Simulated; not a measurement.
# S4Bi4Cl4, r2SCAN: a self-consistent calculation at fixed positions

Program: an electronic-structure code (development build), plane waves with its own PAW datasets. The cell matches entry 8103601 of the Crystallography Open Database, at 1.045 times its volume per atom.

## Input

Lengths are in Å, energies in eV and positions fractional. Keys for the starting density, mixing and convergence are left out.

```yaml
crystal:
  lattice:
    - [7.864814, 0.0, 0.0]
    - [0.0, 4.054274, 0.0]
    - [0.0, 0.0, 10.138982]
  atoms:
    - { symbol: S, position: [0.8214, 0.25, 0.9514] }
    - { symbol: S, position: [0.6786, 0.75, 0.4514] }
    - { symbol: S, position: [0.3214, 0.25, 0.5486] }
    - { symbol: S, position: [0.1786, 0.75, 0.0486] }
    - { symbol: Bi, position: [0.13966, 0.25, 0.8677] }
    - { symbol: Bi, position: [0.36034, 0.75, 0.3677] }
    - { symbol: Bi, position: [0.63966, 0.25, 0.6323] }
    - { symbol: Bi, position: [0.86034, 0.75, 0.1323] }
    - { symbol: Cl, position: [0.5194, 0.25, 0.1927] }
    - { symbol: Cl, position: [0.9806, 0.75, 0.6927] }
    - { symbol: Cl, position: [0.0194, 0.25, 0.3073] }
    - { symbol: Cl, position: [0.4806, 0.75, 0.8073] }
kpoints:
  mp_grid: { grid: [3, 5, 2], shift: [0.5, 0.0, 0.5] }
magnetization:
  spin_polarized: false
scf:
  occupations: { method: fermi_dirac }
  lower_state_search: "off"
hamiltonian:
  pseudopotentials: { kind: paw }
  xc: r2scan
basis:
  ecutwfc: 500
```

## Result

- Free energy: -57610.8645 eV per cell, -4800.9054 eV per atom (its zero depends on the PAW datasets)
- Energy extrapolated to zero smearing: -57610.8645 eV per cell
- Valence electrons: 112
- k-points at the start of the run: 6
- Spin: not polarised

Electrons near each atom are the smooth valence density's integral over a sphere (radii in Å: S 1.32, Bi 1.40, Cl 1.28). The spheres may overlap, only waves up to 11 Å⁻¹ are summed, and the values aren't ionic charges.

| Atom | Electrons |
|---|---|
| S 1 | 5.26 |
| S 2 | 5.26 |
| S 3 | 5.26 |
| S 4 | 5.26 |
| Bi 5 | 12.56 |
| Bi 6 | 12.56 |
| Bi 7 | 12.56 |
| Bi 8 | 12.56 |
| Cl 9 | 6.18 |
| Cl 10 | 6.18 |
| Cl 11 | 6.18 |
| Cl 12 | 6.18 |

Long-wave Fourier components of the smooth valence density, as its integral over the cell times exp(-iG·r), in electrons:

| h k l | d, Å | Re | Im |
|---|---|---|---|
| 1 0 1 | 6.214 | 21.2 | 0.00 |
| 1 0 -1 | 6.214 | 21.2 | 0.00 |
| 0 0 2 | 5.069 | -6.00 | 0.00 |
| 1 0 2 | 4.261 | 24.9 | 0.00 |
| 1 0 -2 | 4.261 | -24.9 | 0.00 |
| 2 0 0 | 3.932 | 1.97 | 0.00 |
| 0 1 1 | 3.764 | 15.3 | 0.00 |
| 0 1 -1 | 3.764 | -15.3 | 0.00 |
| 2 0 1 | 3.666 | 19.9 | 0.00 |
| 2 0 -1 | 3.666 | -19.9 | 0.00 |
| 1 1 1 | 3.396 | -6.62 | 0.00 |
| 1 1 -1 | 3.396 | -6.62 | 0.00 |
| 1 -1 1 | 3.396 | 6.62 | 0.00 |
| 1 -1 -1 | 3.396 | 6.62 | 0.00 |

This state isn't known to be the ground state.
